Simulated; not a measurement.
# Rb2O6SiCH2, LDA: a self-consistent calculation at fixed positions

Program: an electronic-structure code (development build), plane waves with its own PAW datasets. The cell is a crystal's, with a point defect. It was generated, and needn't be a real material.

## Input

Lengths are in Å, energies in eV and positions fractional. Keys for the starting density, mixing and convergence are left out.

```yaml
crystal:
  lattice:
    - [-0.233934, 5.860759, 0.102139]
    - [8.013691, 3.019988, 0.112125]
    - [1.020568, -0.056715, -3.978298]
  atoms:
    - { symbol: Rb, position: [0.333678, 0.323005, 0.711415] }
    - { symbol: Rb, position: [0.672295, 0.674648, 0.315411] }
    - { symbol: O, position: [0.795801, 0.373612, 0.899761] }
    - { symbol: O, position: [0.209542, 0.615233, 0.114349] }
    - { symbol: O, position: [0.713875, 0.149977, 0.274831] }
    - { symbol: O, position: [0.292303, 0.84844, 0.72635] }
    - { symbol: O, position: [0.099246, 0.164309, 0.260843] }
    - { symbol: O, position: [0.903874, 0.843075, 0.731213] }
    - { symbol: Si, position: [0.876745, 0.237415, 0.135208] }
    - { symbol: C, position: [0.112635, 0.775573, 0.860064] }
    - { symbol: H, position: [0.794544, 0.048444, 0.455009] }
    - { symbol: H, position: [0.186148, 0.959912, 0.538376] }
kpoints:
  mp_grid: { grid: [3, 3, 5], shift: [0.0, 0.0, 0.5] }
magnetization:
  spin_polarized: false
scf:
  occupations: { method: cold, width: 0.0137 }
  lower_state_search: "off"
hamiltonian:
  pseudopotentials: { kind: paw }
  xc: lda
total_charge: -1
basis:
  ecutwfc: 420
```

## Result

- Free energy: -10547.2756 eV per cell, -878.9396 eV per atom (its zero depends on the PAW datasets)
- Energy extrapolated to zero smearing: -10547.2756 eV per cell
- Valence electrons: 65
- k-points at the start of the run: 23
- Spin: not polarised

Electrons near each atom are the smooth valence density's integral over a sphere (radii in Å: Rb 1.40, O 0.95, Si 1.40, C 1.06, H 0.66). The spheres may overlap, only waves up to 11 Å⁻¹ are summed, and the values aren't ionic charges.

| Atom | Electrons |
|---|---|
| Rb 1 | 7.47 |
| Rb 2 | 7.46 |
| O 3 | 6.08 |
| O 4 | 5.65 |
| O 5 | 6.11 |
| O 6 | 5.83 |
| O 7 | 6.09 |
| O 8 | 6.00 |
| Si 9 | 11.19 |
| C 10 | 5.22 |
| H 11 | 1.01 |
| H 12 | 0.80 |

Long-wave Fourier components of the smooth valence density, as its integral over the cell times exp(-iG·r), in electrons:

| h k l | d, Å | Re | Im |
|---|---|---|---|
| 0 1 0 | 7.890 | -0.03 | -0.37 |
| 1 0 0 | 5.529 | 7.63 | -0.14 |
| 1 1 0 | 5.459 | 9.44 | 0.27 |
| 0 0 1 | 3.984 | 3.78 | 0.36 |
| 0 1 1 | 3.959 | -13.0 | -0.38 |
| 1 -1 0 | 3.953 | -0.23 | -0.29 |
| 0 2 0 | 3.945 | -16.9 | 0.47 |
| 1 2 0 | 3.877 | 0.73 | 0.61 |
| 1 0 -1 | 3.428 | -3.25 | -0.99 |
| 1 1 1 | 3.299 | -0.39 | 1.10 |
| 0 1 -1 | 3.256 | 0.27 | -1.07 |
| 0 2 1 | 3.216 | -30.8 | 0.26 |
| 1 -1 -1 | 3.145 | -22.4 | -0.28 |
| 1 1 -1 | 3.143 | 10.5 | -0.26 |

This state isn't known to be the ground state.
